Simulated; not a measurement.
# CsPdBr3, r2SCAN with spin-orbit coupling: a self-consistent calculation at fixed positions

Program: an electronic-structure code (development build), plane waves with its own PAW datasets. The cell is a known structure type with other elements put in, then strained and with its atoms displaced. It was generated, and needn't be a real material.

## Input

Lengths are in Å, energies in eV and positions fractional. Keys for the starting density, mixing and convergence are left out.

```yaml
crystal:
  lattice:
    - [5.643999, 0.084916, 0.063371]
    - [0.084916, 5.643164, -0.040906]
    - [0.063371, -0.040906, 5.513097]
  atoms:
    - { symbol: Cs, position: [0.999079, 0.998362, 0.998613] }
    - { symbol: Pd, position: [0.504828, 0.506231, 0.495224] }
    - { symbol: Br, position: [0.998106, 0.502452, 0.507235] }
    - { symbol: Br, position: [0.49651, 0.99848, 0.48329] }
    - { symbol: Br, position: [0.497562, 0.504652, 0.015222] }
kpoints:
  mp_grid: { grid: [3, 3, 3], shift: [0.0, 0.0, 0.5] }
magnetization:
  noncollinear: true
  spin_orbit: true
scf:
  occupations: { method: fermi_dirac }
hamiltonian:
  pseudopotentials: { kind: paw_fr }
  xc: r2scan
basis:
  ecutwfc: 500
```

## Result

- Free energy: -21024.9036 eV per cell, -4204.9807 eV per atom (its zero depends on the PAW datasets)
- Energy extrapolated to zero smearing: -21024.8674 eV per cell
- Valence electrons: 48
- k-points at the start of the run: 14
- Spin: spinor wavefunctions, with every site's spin moment under 0.01 μB

Electrons near each atom are the smooth valence density's integral over a sphere (radii in Å: Cs 1.40, Pd 1.40, Br 1.40). The spheres may overlap, only waves up to 11 Å⁻¹ are summed, and the values aren't ionic charges.

| Atom | Electrons |
|---|---|
| Cs 1 | 6.67 |
| Pd 2 | 16.85 |
| Br 3 | 6.00 |
| Br 4 | 6.00 |
| Br 5 | 6.04 |

Long-wave Fourier components of the smooth valence density, as its integral over the cell times exp(-iG·r), in electrons:

| h k l | d, Å | Re | Im |
|---|---|---|---|
| 1 0 0 | 5.641 | -14.8 | 0.37 |
| 0 1 0 | 5.641 | -14.8 | 0.98 |
| 0 0 1 | 5.512 | -14.7 | -1.26 |
| 1 1 0 | 4.051 | 14.2 | -1.08 |
| 1 0 1 | 3.988 | 14.0 | 1.09 |
| 0 1 -1 | 3.972 | 14.0 | -0.71 |
| 1 -1 0 | 3.929 | 14.0 | 0.12 |
| 0 1 1 | 3.913 | 14.0 | -0.24 |
| 1 0 -1 | 3.898 | 13.9 | -1.89 |
| 1 1 1 | 3.273 | 1.06 | 0.49 |
| 1 1 -1 | 3.255 | 1.07 | 1.43 |
| 1 -1 1 | 3.241 | 0.95 | -0.32 |
| 1 -1 -1 | 3.160 | 0.57 | 0.60 |
| 2 0 0 | 2.821 | 21.1 | -0.40 |

This state isn't known to be the ground state.
